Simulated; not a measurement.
# Mn6O8Ag, PBE: a self-consistent calculation at fixed positions

Program: an electronic-structure code (development build), plane waves with its own PAW datasets. The cell is a crystal's, with a point defect. It was generated, and needn't be a real material.

## Input

Lengths are in Å, energies in eV and positions fractional. Keys for the starting density, mixing and convergence are left out.

```yaml
crystal:
  lattice:
    - [0.036286, 6.226576, 0.030545]
    - [6.175097, 0.036286, -0.018189]
    - [3.120631, 3.106343, -5.013572]
  atoms:
    - { symbol: Mn, position: [0.005811, 0.004345, 0.995027] }
    - { symbol: Mn, position: [0.755194, 0.252844, 0.49934] }
    - { symbol: Mn, position: [0.881698, 0.628174, 0.741391] }
    - { symbol: Mn, position: [0.379039, 0.621699, 0.247245] }
    - { symbol: Mn, position: [0.375439, 0.626801, 0.749226] }
    - { symbol: Mn, position: [0.365176, 0.123339, 0.260491] }
    - { symbol: O, position: [0.609735, 0.388048, 0.233837] }
    - { symbol: O, position: [0.12954, 0.417363, 0.731212] }
    - { symbol: O, position: [0.164056, 0.381346, 0.234646] }
    - { symbol: O, position: [0.136387, 0.852314, 0.733817] }
    - { symbol: O, position: [0.144892, 0.862043, 0.270953] }
    - { symbol: O, position: [0.61728, 0.398432, 0.766333] }
    - { symbol: O, position: [0.58782, 0.86866, 0.271212] }
    - { symbol: O, position: [0.605385, 0.831127, 0.778731] }
    - { symbol: Ag, position: [0.980202, 0.571567, 0.072329] }
kpoints:
  mp_grid: { grid: [4, 4, 4], shift: [0.0, 0.0, 0.5] }
magnetization:
  spin_polarized: false
scf:
  occupations: { method: fermi_dirac }
  lower_state_search: "off"
hamiltonian:
  pseudopotentials: { kind: paw }
  xc: pbe
basis:
  ecutwfc: 420
```

## Result

- Free energy: -35504.7942 eV per cell, -2366.9863 eV per atom (its zero depends on the PAW datasets)
- Energy extrapolated to zero smearing: -35504.1546 eV per cell
- Valence electrons: 157
- k-points at the start of the run: 32
- Spin: not polarised

Electrons near each atom are the smooth valence density's integral over a sphere (radii in Å: Mn 1.40, O 0.95, Ag 1.40). The spheres may overlap, only waves up to 11 Å⁻¹ are summed, and the values aren't ionic charges.

| Atom | Electrons |
|---|---|
| Mn 1 | 14.10 |
| Mn 2 | 14.30 |
| Mn 3 | 14.56 |
| Mn 4 | 14.38 |
| Mn 5 | 14.70 |
| Mn 6 | 14.35 |
| O 7 | 5.60 |
| O 8 | 5.55 |
| O 9 | 5.67 |
| O 10 | 5.73 |
| O 11 | 5.52 |
| O 12 | 5.52 |
| O 13 | 5.50 |
| O 14 | 5.53 |
| Ag 15 | 19.25 |

Long-wave Fourier components of the smooth valence density, as its integral over the cell times exp(-iG·r), in electrons:

| h k l | d, Å | Re | Im |
|---|---|---|---|
| 1 0 0 | 5.315 | 8.16 | -8.20 |
| 0 1 1 | 5.274 | -19.5 | 4.42 |
| 1 0 1 | 5.268 | 6.18 | 3.67 |
| 0 1 0 | 5.245 | -24.3 | 16.5 |
| 0 0 1 | 5.019 | 13.1 | -6.75 |
| 1 1 1 | 4.410 | -10.5 | 11.0 |
| 1 -1 0 | 4.359 | -12.7 | -8.28 |
| 1 1 0 | 3.318 | 9.89 | 2.06 |
| 1 -1 -1 | 3.309 | 15.8 | -8.59 |
| 1 1 2 | 3.308 | 18.1 | 11.8 |
| 1 -1 1 | 3.273 | 9.20 | -1.58 |
| 2 0 1 | 3.113 | 34.8 | -2.13 |
| 0 2 1 | 3.087 | 25.0 | -13.3 |
| 1 0 -1 | 2.960 | 34.2 | -18.4 |

This state isn't known to be the ground state.
